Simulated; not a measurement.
# B2Yb2Rh6, PBE: a self-consistent calculation at fixed positions

Program: an electronic-structure code (development build), plane waves with its own PAW datasets. The cell is strained, with displaced atoms. It was generated, and needn't be a real material.

## Input

Lengths are in Å, energies in eV and positions fractional. Keys for the starting density, mixing and convergence are left out.

```yaml
crystal:
  lattice:
    - [4.049743, -0.015907, -4.086826]
    - [0.027526, 4.061849, 0.043433]
    - [4.254284, 0.070958, 4.291368]
  atoms:
    - { symbol: B, position: [0.012356, 0.498224, 0.492685] }
    - { symbol: B, position: [0.49999, 0.499892, 0.996442] }
    - { symbol: Yb, position: [0.003541, 0.009854, 0.001197] }
    - { symbol: Yb, position: [0.503859, 0.007536, 0.497573] }
    - { symbol: Rh, position: [0.253271, 0.504348, 0.743842] }
    - { symbol: Rh, position: [0.758282, 0.50625, 0.249567] }
    - { symbol: Rh, position: [0.99039, 0.006301, 0.501437] }
    - { symbol: Rh, position: [0.490729, 0.00042, 0.002591] }
    - { symbol: Rh, position: [0.256351, 0.495753, 0.254966] }
    - { symbol: Rh, position: [0.740205, 0.502183, 0.739446] }
kpoints:
  mp_grid: { grid: [3, 5, 3], shift: [0.5, 0.0, 0.0] }
magnetization:
  spin_polarized: false
scf:
  occupations: { method: fermi_dirac }
  lower_state_search: "off"
hamiltonian:
  pseudopotentials: { kind: paw }
  xc: pbe
basis:
  ecutwfc: 420
```

## Result

- Free energy: -66324.7448 eV per cell, -6632.4745 eV per atom (its zero depends on the PAW datasets)
- Energy extrapolated to zero smearing: -66324.4092 eV per cell
- Valence electrons: 156
- k-points at the start of the run: 23
- Spin: not polarised

Electrons near each atom are the smooth valence density's integral over a sphere (radii in Å: B 1.15, Yb 1.40, Rh 1.40). The spheres may overlap, only waves up to 11 Å⁻¹ are summed, and the values aren't ionic charges.

| Atom | Electrons |
|---|---|
| B 1 | 3.63 |
| B 2 | 3.53 |
| Yb 3 | 22.19 |
| Yb 4 | 22.24 |
| Rh 5 | 16.54 |
| Rh 6 | 16.50 |
| Rh 7 | 16.58 |
| Rh 8 | 16.57 |
| Rh 9 | 16.55 |
| Rh 10 | 16.46 |

Long-wave Fourier components of the smooth valence density, as the integral over the cell of the density times exp(-iG·r), in electrons:

| h k l | d, Å | Re | Im |
|---|---|---|---|
| 0 0 1 | 6.041 | -2.02 | -0.69 |
| 1 0 0 | 5.753 | -1.06 | -0.14 |
| 1 0 -1 | 4.185 | 8.20 | -1.32 |
| 1 0 1 | 4.148 | 8.25 | -3.13 |
| 0 1 0 | 4.061 | 8.10 | -1.97 |
| 0 1 1 | 3.408 | 1.22 | -0.24 |
| 0 1 -1 | 3.333 | 1.90 | 0.61 |
| 1 -1 0 | 3.326 | 1.37 | 0.90 |
| 1 1 0 | 3.309 | 0.19 | -0.47 |
| 0 0 2 | 3.021 | 14.2 | -1.73 |
| 1 -1 -1 | 2.945 | 14.0 | -1.53 |
| 1 1 1 | 2.920 | 13.8 | -1.16 |
| 1 1 -1 | 2.885 | 13.7 | -5.72 |
| 1 -1 1 | 2.884 | 13.7 | -0.23 |

This state isn't known to be the ground state.
